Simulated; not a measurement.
# RuAs, a composed functional: a self-consistent calculation at fixed positions

Program: an electronic-structure code (development build), plane waves with its own PAW datasets. The cell is a known structure type with other elements put in, then strained and with its atoms displaced. It was generated, and needn't be a real material.

## Input

Lengths are in Å, energies in eV and positions fractional. Keys for the starting density, mixing and convergence are left out.

```yaml
crystal:
  lattice:
    - [3.278718, -0.005887, -0.005181]
    - [-0.005887, 3.271018, 0.003128]
    - [-0.005181, 0.003128, 3.262978]
  atoms:
    - { symbol: Ru, position: [0.033805, 0.002627, 0.002376], spin: 2.0 }
    - { symbol: As, position: [0.498008, 0.478977, 0.497904] }
kpoints:
  mp_grid: { grid: [6, 6, 6], shift: [0, 0, 0] }
magnetization:
  spin_polarized: true
scf:
  occupations: { method: fermi_dirac }
hamiltonian:
  pseudopotentials: { kind: paw }
  xc: { exchange: pbesol, correlation: pbesol, exx: { coeff: 0.26 } }
basis:
  ecutwfc: 420
```

## Result

- Free energy: -10662.0736 eV per cell, -5331.0368 eV per atom (its zero depends on the PAW datasets)
- Energy extrapolated to zero smearing: -10662.0681 eV per cell
- Valence electrons: 31
- k-points at the start of the run: 112
- Spin: collinear
- Total spin moment of the cell: about 0.9 μB

Electrons near each atom are the smooth valence density's integral over a sphere (radii in Å: Ru 1.40, As 1.40). The spheres may overlap, only waves up to 11 Å⁻¹ are summed, and the values aren't ionic charges. The spin moments are the program's own, from other spheres that don't overlap.

| Atom | Electrons | Spin moment, μB |
|---|---|---|
| Ru 1 | 14.89 | 0.95 |
| As 2 | 13.87 | -0.02 |

Long-wave Fourier components of the smooth valence density, as its integral over the cell times exp(-iG·r), in electrons:

| h k l | d, Å | Re | Im |
|---|---|---|---|
| 1 0 0 | 3.279 | -0.37 | -2.35 |
| 0 1 0 | 3.271 | -0.04 | -1.57 |
| 0 0 1 | 3.263 | -0.14 | -0.30 |
| 1 -1 0 | 2.320 | 15.2 | -2.38 |
| 1 0 -1 | 2.317 | 15.2 | -1.43 |
| 0 1 1 | 2.312 | 15.2 | 0.94 |
| 1 1 0 | 2.312 | 15.1 | -0.48 |
| 1 0 1 | 2.309 | 15.1 | -1.42 |
| 0 1 -1 | 2.308 | 15.2 | 0.95 |
| 1 -1 -1 | 1.894 | -1.51 | -0.05 |
| 1 -1 1 | 1.887 | -1.57 | -0.38 |
| 1 1 -1 | 1.887 | -1.55 | -1.98 |
| 1 1 1 | 1.885 | -1.56 | -2.30 |
| 2 0 0 | 1.639 | 9.25 | -1.45 |

This state isn't known to be the ground state.
